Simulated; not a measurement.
# RbAuBr6, PBE: a self-consistent calculation at fixed positions

Program: an electronic-structure code (development build), plane waves with its own PAW datasets. The cell is a known structure type with other elements put in, at an estimated volume. It was generated, and needn't be a real material.

## Input

Lengths are in Å, energies in eV and positions fractional. Keys for the starting density, mixing and convergence are left out.

```yaml
crystal:
  lattice:
    - [4.761038, 2.748788, 3.097381]
    - [-4.761038, 2.748788, 3.097381]
    - [0.0, -5.497577, 3.097381]
  atoms:
    - { symbol: Rb, position: [0.5, 0.5001, 0.5] }
    - { symbol: Au, position: [0.0, 0.0, 0.0] }
    - { symbol: Br, position: [0.2787, 0.2787, 0.9493] }
    - { symbol: Br, position: [0.9493, 0.2787, 0.2787] }
    - { symbol: Br, position: [0.2787, 0.9493, 0.2787] }
    - { symbol: Br, position: [0.0507, 0.7213, 0.7213] }
    - { symbol: Br, position: [0.7213, 0.7213, 0.0507] }
    - { symbol: Br, position: [0.7213, 0.0507, 0.7213] }
kpoints:
  mp_grid: { grid: [3, 3, 3], shift: [0.5, 0.5, 0.5] }
magnetization:
  spin_polarized: false
scf:
  occupations: { method: fermi_dirac }
  lower_state_search: "off"
hamiltonian:
  pseudopotentials: { kind: paw }
  xc: pbe
basis:
  ecutwfc: 420
```

## Result

- Free energy: -33117.8090 eV per cell, -4139.7261 eV per atom (its zero depends on the PAW datasets)
- Energy extrapolated to zero smearing: -33117.7720 eV per cell
- Valence electrons: 70
- k-points at the start of the run: 10
- Spin: not polarised

Electrons near each atom are the smooth valence density's integral over a sphere (radii in Å: Rb 1.40, Au 1.40, Br 1.40). The spheres may overlap, only waves up to 11 Å⁻¹ are summed, and the values aren't ionic charges.

| Atom | Electrons |
|---|---|
| Rb 1 | 7.45 |
| Au 2 | 18.27 |
| Br 3 | 6.12 |
| Br 4 | 6.12 |
| Br 5 | 6.12 |
| Br 6 | 6.12 |
| Br 7 | 6.12 |
| Br 8 | 6.12 |

Long-wave Fourier components of the smooth valence density, as its integral over the cell times exp(-iG·r), in electrons:

| h k l | d, Å | Re | Im |
|---|---|---|---|
| 0 0 1 | 6.168 | 16.2 | 0.00 |
| 1 0 0 | 6.168 | 16.2 | 0.00 |
| 0 1 0 | 6.168 | 16.2 | 0.00 |
| 1 0 -1 | 4.761 | 21.8 | 0.00 |
| 1 -1 0 | 4.761 | 21.8 | 0.00 |
| 0 1 -1 | 4.761 | 21.8 | 0.00 |
| 1 1 0 | 4.048 | 13.9 | 0.00 |
| 0 1 1 | 4.048 | 13.9 | 0.00 |
| 1 0 1 | 4.048 | 13.9 | 0.00 |
| 1 -1 -1 | 3.769 | 16.8 | 0.00 |
| 1 1 -1 | 3.769 | 16.8 | 0.00 |
| 1 -1 1 | 3.769 | 16.8 | 0.00 |
| 1 1 1 | 3.097 | -10.5 | 0.00 |
| 0 0 2 | 3.084 | 9.52 | 0.00 |

This state isn't known to be the ground state.
